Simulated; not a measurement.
# P2Yb6, a composed functional: a self-consistent calculation at fixed positions

Program: an electronic-structure code (development build), plane waves with its own PAW datasets. The cell is a known structure type with other elements put in, at an estimated volume. It was generated, and needn't be a real material.

## Input

Lengths are in Å, energies in eV and positions fractional. Keys for the starting density, mixing and convergence are left out.

```yaml
crystal:
  lattice:
    - [2.513311, 4.35318, 0.0]
    - [-2.513311, 4.35318, 0.0]
    - [0.0, 0.0, 8.934514]
  atoms:
    - { symbol: P, position: [0.3333, 0.3334, 0.25] }
    - { symbol: P, position: [0.6666, 0.6667, 0.75] }
    - { symbol: Yb, position: [0.0, 0.0, 0.25] }
    - { symbol: Yb, position: [0.0, 0.0, 0.75] }
    - { symbol: Yb, position: [0.3333, 0.3334, 0.583] }
    - { symbol: Yb, position: [0.6666, 0.6667, 0.083] }
    - { symbol: Yb, position: [0.3333, 0.3334, 0.917] }
    - { symbol: Yb, position: [0.6667, 0.6667, 0.417] }
kpoints:
  mp_grid: { grid: [4, 4, 2], shift: [0.0, 0.0, 0.0] }
magnetization:
  spin_polarized: false
scf:
  occupations: { method: fermi_dirac }
  lower_state_search: "off"
hamiltonian:
  pseudopotentials: { kind: paw }
  xc: { exchange: { pbe: 0.42, rpw86: 0.58 }, correlation: vwn5 }
basis:
  ecutwfc: 420
```

## Result

- Free energy: -85066.2827 eV per cell, -10633.2853 eV per atom (its zero depends on the PAW datasets)
- Energy extrapolated to zero smearing: -85066.1254 eV per cell
- Valence electrons: 154
- k-points at the start of the run: 20
- Spin: not polarised

Electrons near each atom are the smooth valence density's integral over a sphere (radii in Å: P 1.39, Yb 1.40). The spheres may overlap, only waves up to 11 Å⁻¹ are summed, and the values aren't ionic charges.

| Atom | Electrons |
|---|---|
| P 1 | 4.56 |
| P 2 | 4.56 |
| Yb 3 | 22.19 |
| Yb 4 | 22.19 |
| Yb 5 | 22.21 |
| Yb 6 | 22.21 |
| Yb 7 | 22.21 |
| Yb 8 | 22.21 |

Long-wave Fourier components of the smooth valence density, as its integral over the cell times exp(-iG·r), in electrons:

| h k l | d, Å | Re | Im |
|---|---|---|---|
| 0 0 2 | 4.467 | -6.11 | 0.00 |
| 0 1 0 | 4.353 | -3.05 | 0.01 |
| 1 0 0 | 4.353 | -3.04 | -0.01 |
| 1 1 0 | 4.353 | -3.03 | 0.01 |
| 0 1 1 | 3.913 | 27.4 | -0.01 |
| 0 1 -1 | 3.913 | -27.4 | 0.01 |
| 1 0 1 | 3.913 | 27.4 | 0.00 |
| 1 0 -1 | 3.913 | -27.4 | -0.01 |
| 1 1 1 | 3.913 | -27.4 | 0.00 |
| 1 1 -1 | 3.913 | 27.4 | -0.01 |
| 0 1 2 | 3.118 | -48.4 | 0.00 |
| 0 1 -2 | 3.118 | -48.4 | 0.00 |
| 1 0 2 | 3.118 | -48.4 | 0.01 |
| 1 0 -2 | 3.118 | -48.4 | -0.01 |

This state isn't known to be the ground state.
